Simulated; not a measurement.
# PbAuHo, PBE: a self-consistent calculation at fixed positions

Program: an electronic-structure code (development build), plane waves with its own PAW datasets. The cell is strained, with displaced atoms. It was generated, and needn't be a real material.

## Input

Lengths are in Å, energies in eV and positions fractional. Keys for the starting density, mixing and convergence are left out.

```yaml
crystal:
  lattice:
    - [-0.009701, 3.298943, 3.262562]
    - [3.438969, -0.026099, 3.27896]
    - [3.493187, 3.369558, -0.080317]
  atoms:
    - { symbol: Pb, position: [0.998016, 0.006303, 0.002702] }
    - { symbol: Au, position: [0.262455, 0.253818, 0.260743] }
    - { symbol: Ho, position: [0.486624, 0.489848, 0.510726], spin: 4.0 }
kpoints:
  mp_grid: { grid: [5, 5, 5], shift: [0.5, 0.5, 0.0] }
magnetization:
  spin_polarized: true
scf:
  occupations: { method: fermi_dirac, width: 0.1139 }
hamiltonian:
  pseudopotentials: { kind: paw }
  xc: pbe
basis:
  ecutwfc: 420
```

## Result

- Free energy: -36376.8531 eV per cell, -12125.6177 eV per atom (its zero depends on the PAW datasets)
- Energy extrapolated to zero smearing: -36376.7811 eV per cell
- Valence electrons: 54
- k-points at the start of the run: 63
- Spin: collinear
- Total spin moment of the cell: about 3.7 μB

Electrons near each atom are the smooth valence density's integral over a sphere (radii in Å: Pb 1.40, Au 1.40, Ho 1.40). The spheres may overlap, only waves up to 11 Å⁻¹ are summed, and the values aren't ionic charges. The spin moments are the program's own, from other spheres that don't overlap.

| Atom | Electrons | Spin moment, μB |
|---|---|---|
| Pb 1 | 12.16 | 0.00 |
| Au 2 | 18.01 | 0.00 |
| Ho 3 | 18.91 | 3.59 |

Long-wave Fourier components of the smooth valence density, as its integral over the cell times exp(-iG·r), in electrons:

| h k l | d, Å | Re | Im |
|---|---|---|---|
| 0 0 1 | 3.976 | -7.20 | -13.4 |
| 0 1 0 | 3.893 | -6.58 | -15.5 |
| 1 0 0 | 3.865 | -7.31 | -15.2 |
| 1 1 1 | 3.849 | -3.81 | 12.2 |
| 0 1 1 | 3.470 | 10.3 | 0.68 |
| 1 0 1 | 3.346 | 10.1 | 2.07 |
| 1 1 0 | 3.309 | 9.82 | 3.18 |
| 1 1 2 | 2.424 | 26.2 | -2.40 |
| 1 0 -1 | 2.417 | 26.3 | 1.79 |
| 1 -1 0 | 2.394 | 26.1 | 0.02 |
| 0 1 -1 | 2.388 | 25.9 | 1.75 |
| 1 2 1 | 2.373 | 25.5 | -0.61 |
| 2 1 1 | 2.320 | 24.7 | -0.54 |
| 0 1 2 | 2.101 | -4.11 | 7.79 |

This state isn't known to be the ground state. An open f shell has many self-consistent states, and a run often ends in a higher one.
